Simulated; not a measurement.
# P4W2, PBE: a self-consistent calculation at fixed positions

Program: an electronic-structure code (development build), plane waves with its own PAW datasets. The cell is strained, with displaced atoms. It was generated, and needn't be a real material.

## Input

Lengths are in Å, energies in eV and positions fractional. Keys for the starting density, mixing and convergence are left out.

```yaml
crystal:
  lattice:
    - [-0.063822, 3.153909, 0.018229]
    - [4.280843, -1.662574, 0.050873]
    - [-0.712262, 1.551374, -6.481071]
  atoms:
    - { symbol: P, position: [0.151255, 0.303756, 0.017152] }
    - { symbol: P, position: [0.851749, 0.748898, 0.028976] }
    - { symbol: P, position: [0.665579, 0.839716, 0.590415] }
    - { symbol: P, position: [0.426655, 0.2126, 0.363117] }
    - { symbol: W, position: [0.815772, 0.367477, 0.697548] }
    - { symbol: W, position: [0.139345, 0.6027, 0.287643] }
kpoints:
  mp_grid: { grid: [6, 4, 3], shift: [0.5, 0.0, 0.5] }
magnetization:
  spin_polarized: false
scf:
  occupations: { method: fermi_dirac }
  lower_state_search: "off"
hamiltonian:
  pseudopotentials: { kind: paw }
  xc: pbe
basis:
  ecutwfc: 420
```

## Result

- Free energy: -23791.9942 eV per cell, -3965.3324 eV per atom (its zero depends on the PAW datasets)
- Energy extrapolated to zero smearing: -23791.9626 eV per cell
- Valence electrons: 48
- k-points at the start of the run: 36
- Spin: not polarised

Electrons near each atom are the smooth valence density's integral over a sphere (radii in Å: P 1.39, W 1.40). The spheres may overlap, only waves up to 11 Å⁻¹ are summed, and the values aren't ionic charges.

| Atom | Electrons |
|---|---|
| P 1 | 5.46 |
| P 2 | 5.00 |
| P 3 | 4.90 |
| P 4 | 5.04 |
| W 5 | 12.60 |
| W 6 | 13.34 |

Long-wave Fourier components of the smooth valence density, as its integral over the cell times exp(-iG·r), in electrons:

| h k l | d, Å | Re | Im |
|---|---|---|---|
| 0 0 1 | 6.480 | -4.78 | -2.34 |
| 0 1 0 | 4.217 | -13.3 | -1.59 |
| 0 1 -1 | 3.743 | -7.56 | -0.93 |
| 0 1 1 | 3.357 | 9.46 | 2.36 |
| 0 0 2 | 3.240 | -9.06 | -2.28 |
| 1 -1 1 | 2.936 | 6.96 | 0.77 |
| 1 -1 0 | 2.897 | -10.3 | -0.38 |
| 1 0 0 | 2.874 | 7.00 | 1.64 |
| 1 0 1 | 2.811 | -10.7 | -2.89 |
| 0 1 -2 | 2.730 | 10.1 | 0.93 |
| 1 -1 2 | 2.496 | 11.1 | 1.22 |
| 1 0 -1 | 2.476 | 10.7 | 0.04 |
| 0 1 2 | 2.433 | 4.62 | 0.83 |
| 1 -1 -1 | 2.426 | 1.98 | 0.19 |

This state isn't known to be the ground state.
